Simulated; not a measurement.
# Os14Si14Sm7, a composed functional: a self-consistent calculation at fixed positions

Program: an electronic-structure code (development build), plane waves with its own PAW datasets. The cell is a slab in vacuum. It was generated, and needn't be a real material.

## Input

Lengths are in Å, energies in eV and positions fractional. Keys for the starting density, mixing and convergence are left out.

```yaml
crystal:
  lattice:
    - [5.870721, 0.0, 0.0]
    - [0.129813, 6.012621, 0.0]
    - [0.0, 0.0, 34.1690749]
  atoms:
    - { symbol: Os, position: [0.628687, 0.996853, 0.26711633] }
    - { symbol: Os, position: [0.896466, 0.447845, 0.3435321] }
    - { symbol: Os, position: [0.182977, 0.969397, 0.41920517] }
    - { symbol: Os, position: [0.427636, 0.453602, 0.49607096] }
    - { symbol: Os, position: [0.717678, 0.958662, 0.5748871] }
    - { symbol: Os, position: [0.961149, 0.412858, 0.65030055] }
    - { symbol: Os, position: [0.209668, 0.894447, 0.7287422] }
    - { symbol: Os, position: [0.636665, 0.494367, 0.27318299] }
    - { symbol: Os, position: [0.896529, 0.999922, 0.34285392] }
    - { symbol: Os, position: [0.121124, 0.444685, 0.42053557] }
    - { symbol: Os, position: [0.438996, 0.964823, 0.49503716] }
    - { symbol: Os, position: [0.681893, 0.420088, 0.57625684] }
    - { symbol: Os, position: [0.95238, 0.94084, 0.6545498] }
    - { symbol: Os, position: [0.224968, 0.405698, 0.72662111] }
    - { symbol: Si, position: [0.321401, 0.776893, 0.24876295] }
    - { symbol: Si, position: [0.581901, 0.233992, 0.3272054] }
    - { symbol: Si, position: [0.844836, 0.722676, 0.40064566] }
    - { symbol: Si, position: [0.101724, 0.209178, 0.48229255] }
    - { symbol: Si, position: [0.352553, 0.700338, 0.55427653] }
    - { symbol: Si, position: [0.655602, 0.195754, 0.63311707] }
    - { symbol: Si, position: [0.916393, 0.694471, 0.70783895] }
    - { symbol: Si, position: [0.957696, 0.766266, 0.28580408] }
    - { symbol: Si, position: [0.195647, 0.234366, 0.3615574] }
    - { symbol: Si, position: [0.499368, 0.716296, 0.43756248] }
    - { symbol: Si, position: [0.745377, 0.212869, 0.51507734] }
    - { symbol: Si, position: [0.976879, 0.693514, 0.59142387] }
    - { symbol: Si, position: [0.266306, 0.172601, 0.6779148] }
    - { symbol: Si, position: [0.541615, 0.65697, 0.75123705] }
    - { symbol: Sm, position: [0.117765, 0.238998, 0.2675994] }
    - { symbol: Sm, position: [0.416885, 0.723102, 0.34788048] }
    - { symbol: Sm, position: [0.697837, 0.24514, 0.42220584] }
    - { symbol: Sm, position: [0.926229, 0.711455, 0.49489319] }
    - { symbol: Sm, position: [0.178304, 0.202405, 0.57154419] }
    - { symbol: Sm, position: [0.466368, 0.701819, 0.65113529] }
    - { symbol: Sm, position: [0.76284, 0.161473, 0.72945421] }
kpoints:
  mp_grid: { grid: [3, 3, 1], shift: [0.0, 0.5, 0.0] }
magnetization:
  spin_polarized: false
scf:
  occupations: { method: fermi_dirac }
  lower_state_search: "off"
hamiltonian:
  pseudopotentials: { kind: paw }
  xc: { exchange: { rpbe: 0.54, slater: 0.46 }, correlation: lda }
efield:
  axis: 3
  dipole_correction: true
basis:
  ecutwfc: 420
```

## Result

- Free energy: -224661.8951 eV per cell, -6418.9113 eV per atom (its zero depends on the PAW datasets)
- Energy extrapolated to zero smearing: -224659.0348 eV per cell
- Valence electrons: 392
- k-points at the start of the run: 5
- Spin: not polarised

Electrons near each atom are the smooth valence density's integral over a sphere (radii in Å: Os 1.40, Si 1.40, Sm 1.40). The spheres may overlap, only waves up to 11 Å⁻¹ are summed, and the values aren't ionic charges.

| Atom | Electrons |
|---|---|
| Os 1 | 14.80 |
| Os 2 | 15.11 |
| Os 3 | 14.82 |
| Os 4 | 14.87 |
| Os 5 | 14.96 |
| Os 6 | 14.93 |
| Os 7 | 14.91 |
| Os 8 | 14.71 |
| Os 9 | 15.05 |
| Os 10 | 14.95 |
| Os 11 | 14.85 |
| Os 12 | 14.95 |
| Os 13 | 15.01 |
| Os 14 | 14.87 |
| Si 15 | 3.40 |
| Si 16 | 3.99 |
| Si 17 | 3.76 |
| Si 18 | 3.77 |
| Si 19 | 3.45 |
| Si 20 | 4.01 |
| Si 21 | 3.96 |
| Si 22 | 3.66 |
| Si 23 | 4.13 |
| Si 24 | 3.68 |
| Si 25 | 3.90 |
| Si 26 | 3.84 |
| Si 27 | 4.09 |
| Si 28 | 3.20 |
| Sm 29 | 13.66 |
| Sm 30 | 13.68 |
| Sm 31 | 13.77 |
| Sm 32 | 13.68 |
| Sm 33 | 13.69 |
| Sm 34 | 13.64 |
| Sm 35 | 13.67 |

Long-wave Fourier components of the smooth valence density, as the integral over the cell of the density times exp(-iG·r), in electrons:

| h k l | d, Å | Re | Im |
|---|---|---|---|
| 0 0 1 | 34.169 | -231 | -3.89 |
| 0 0 2 | 17.084 | -27.5 | 2.82 |
| 0 0 3 | 11.390 | 75.9 | -1.18 |
| 0 0 4 | 8.542 | 27.2 | 2.68 |
| 0 0 5 | 6.834 | -44.6 | -2.76 |
| 0 1 0 | 6.013 | 5.65 | -18.4 |
| 0 1 1 | 5.922 | -3.93 | 12.1 |
| 0 1 -1 | 5.922 | 3.85 | 4.51 |
| 1 0 0 | 5.869 | 17.0 | 11.9 |
| 1 0 1 | 5.785 | 7.21 | 2.50 |
| 1 0 -1 | 5.785 | -23.9 | -17.6 |
| 0 0 6 | 5.695 | -26.7 | -0.22 |
| 0 1 2 | 5.672 | -4.43 | 0.83 |
| 0 1 -2 | 5.672 | -7.07 | 8.75 |

This state isn't known to be the ground state. Spin polarisation was switched off, and a magnetic state may lie much lower.
